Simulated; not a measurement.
# F6MnTl2V, revPBE +U: a self-consistent calculation at fixed positions

Program: an electronic-structure code (development build), plane waves with its own PAW datasets. The cell is a known structure type with other elements put in, at an estimated volume. It was generated, and needn't be a real material.

## Input

Lengths are in Å, energies in eV and positions fractional. Keys for the starting density, mixing and convergence are left out.

```yaml
crystal:
  lattice:
    - [0.0, 4.19157856, 4.19157856]
    - [4.19157856, 0.0, 4.19157856]
    - [4.19157856, 4.19157856, 0.0]
  atoms:
    - { symbol: F, position: [0.767, 0.233, 0.233] }
    - { symbol: F, position: [0.233, 0.767, 0.233] }
    - { symbol: F, position: [0.233, 0.767, 0.767] }
    - { symbol: F, position: [0.767, 0.233, 0.767] }
    - { symbol: F, position: [0.233, 0.233, 0.767] }
    - { symbol: F, position: [0.767, 0.767, 0.233] }
    - { symbol: Mn, position: [0.5, 0.5, 0.5] }
    - { symbol: Tl, position: [0.25, 0.25, 0.25] }
    - { symbol: Tl, position: [0.75, 0.75, 0.75] }
    - { symbol: V, position: [0.0, 0.0, 0.0] }
kpoints:
  mp_grid: { grid: [4, 4, 4], shift: [0.0, 0.0, 0.0] }
magnetization:
  spin_polarized: false
scf:
  occupations: { method: fermi_dirac, width: 0.1096 }
  lower_state_search: "off"
hamiltonian:
  pseudopotentials: { kind: paw }
  xc: revpbe
  hubbard:
    projectors: all-electron-ortho-atomic
    sites:
      - { species: Mn, l: d, u_eff: 4.52 }
      - { species: V, l: d, u_eff: 1.24 }
basis:
  ecutwfc: 420
```

## Result

- Free energy: -34584.5414 eV per cell, -3458.4541 eV per atom (its zero depends on the PAW datasets)
- Energy extrapolated to zero smearing: -34584.3353 eV per cell
- Valence electrons: 96
- k-points at the start of the run: 8
- Spin: not polarised

Electrons near each atom are the smooth valence density's integral over a sphere (radii in Å: F 0.96, Mn 1.40, Tl 1.40, V 1.40). The spheres may overlap, only waves up to 11 Å⁻¹ are summed, and the values aren't ionic charges.

| Atom | Electrons |
|---|---|
| F 1 | 6.72 |
| F 2 | 6.72 |
| F 3 | 6.72 |
| F 4 | 6.72 |
| F 5 | 6.72 |
| F 6 | 6.72 |
| Mn 7 | 14.09 |
| Tl 8 | 11.13 |
| Tl 9 | 11.13 |
| V 10 | 12.88 |

Eigenvalues of the Hubbard occupation matrices (for one spin):

- Mn 7 3d: 0.04 0.04 0.96 0.96 0.96
- V 10 3d: 0.18 0.18 0.42 0.42 0.42

Long-wave Fourier components of the smooth valence density, as its integral over the cell times exp(-iG·r), in electrons:

| h k l | d, Å | Re | Im |
|---|---|---|---|
| 0 0 1 | 4.840 | 1.82 | 0.00 |
| 0 1 0 | 4.840 | 1.82 | 0.00 |
| 1 0 0 | 4.840 | 1.82 | 0.00 |
| 1 1 1 | 4.840 | 1.82 | 0.00 |
| 0 1 1 | 4.192 | 16.7 | 0.00 |
| 1 0 1 | 4.192 | 16.7 | 0.00 |
| 1 1 0 | 4.192 | 16.7 | 0.00 |
| 1 2 1 | 2.964 | 21.9 | 0.00 |
| 2 1 1 | 2.964 | 21.9 | 0.00 |
| 0 1 -1 | 2.964 | 21.9 | 0.00 |
| 1 0 -1 | 2.964 | 21.9 | 0.00 |
| 1 1 2 | 2.964 | 21.9 | 0.00 |
| 1 -1 0 | 2.964 | 21.9 | 0.00 |
| 0 1 2 | 2.528 | -3.14 | 0.00 |

This state isn't known to be the ground state.
